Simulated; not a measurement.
# Li4Zn2Sn2Se8, a composed functional: a self-consistent calculation at fixed positions

Program: an electronic-structure code (development build), plane waves with its own PAW datasets. The cell is strained, with displaced atoms. It was generated, and needn't be a real material.

## Input

Lengths are in Å, energies in eV and positions fractional. Keys for the starting density, mixing and convergence are left out.

```yaml
crystal:
  lattice:
    - [6.774532, -0.028151, 0.008049]
    - [-0.029606, 7.116655, 0.018932]
    - [0.002665, 0.022445, 8.353479]
  atoms:
    - { symbol: Li, position: [0.379539, 0.143485, 0.373952] }
    - { symbol: Li, position: [0.872373, 0.838613, 0.867064] }
    - { symbol: Li, position: [0.364109, 0.682176, 0.085018] }
    - { symbol: Li, position: [0.862496, 0.325667, 0.601032] }
    - { symbol: Zn, position: [0.357792, 0.694711, 0.606219] }
    - { symbol: Zn, position: [0.875361, 0.330665, 0.106177] }
    - { symbol: Sn, position: [0.84579, 0.828092, 0.355297] }
    - { symbol: Sn, position: [0.368162, 0.192912, 0.846398] }
    - { symbol: Se, position: [0.489784, 0.804652, 0.358898] }
    - { symbol: Se, position: [0.011138, 0.17826, 0.858394] }
    - { symbol: Se, position: [0.48541, 0.352615, 0.615035] }
    - { symbol: Se, position: [0.989856, 0.645481, 0.114215] }
    - { symbol: Se, position: [0.489247, 0.814988, 0.853972] }
    - { symbol: Se, position: [0.995183, 0.175686, 0.352125] }
    - { symbol: Se, position: [0.987542, 0.688041, 0.595386] }
    - { symbol: Se, position: [0.51441, 0.332804, 0.114933] }
kpoints:
  mp_grid: { grid: [3, 3, 2], shift: [0.5, 0.5, 0.0] }
magnetization:
  spin_polarized: false
scf:
  occupations: { method: fermi_dirac }
  lower_state_search: "off"
hamiltonian:
  pseudopotentials: { kind: paw }
  xc: { exchange: { rpbe: 0.24, rpw86: 0.76 }, correlation: pbe }
basis:
  ecutwfc: 420
```

## Result

- Free energy: -63616.9526 eV per cell, -3976.0595 eV per atom (its zero depends on the PAW datasets)
- Energy extrapolated to zero smearing: -63616.9525 eV per cell
- Valence electrons: 192
- k-points at the start of the run: 10
- Spin: not polarised

Electrons near each atom are the smooth valence density's integral over a sphere (radii in Å: Li 1.40, Zn 1.40, Sn 1.40, Se 1.40). The spheres may overlap, only waves up to 11 Å⁻¹ are summed, and the values aren't ionic charges.

| Atom | Electrons |
|---|---|
| Li 1 | 2.70 |
| Li 2 | 2.71 |
| Li 3 | 2.88 |
| Li 4 | 2.75 |
| Zn 5 | 11.33 |
| Zn 6 | 11.37 |
| Sn 7 | 12.37 |
| Sn 8 | 12.34 |
| Se 9 | 15.19 |
| Se 10 | 15.16 |
| Se 11 | 15.17 |
| Se 12 | 15.10 |
| Se 13 | 15.07 |
| Se 14 | 15.05 |
| Se 15 | 15.13 |
| Se 16 | 15.03 |

Long-wave Fourier components of the smooth valence density, as the integral over the cell of the density times exp(-iG·r), in electrons:

| h k l | d, Å | Re | Im |
|---|---|---|---|
| 0 0 1 | 8.353 | -1.45 | -0.77 |
| 0 1 0 | 7.116 | -5.22 | 2.01 |
| 1 0 0 | 6.774 | -0.43 | -0.10 |
| 0 1 1 | 5.431 | 0.60 | -23.0 |
| 0 1 -1 | 5.403 | -6.36 | -26.7 |
| 1 0 1 | 5.266 | 24.1 | -15.8 |
| 1 0 -1 | 5.258 | -19.9 | 19.4 |
| 1 -1 0 | 4.927 | 3.93 | 2.46 |
| 1 1 0 | 4.886 | 0.65 | -5.06 |
| 1 -1 -1 | 4.249 | -10.8 | -10.3 |
| 1 -1 1 | 4.239 | -7.16 | -2.69 |
| 1 1 1 | 4.227 | -7.86 | -8.30 |
| 1 1 -1 | 4.209 | -7.09 | -9.49 |
| 0 0 2 | 4.177 | -2.66 | 0.29 |

This state isn't known to be the ground state.
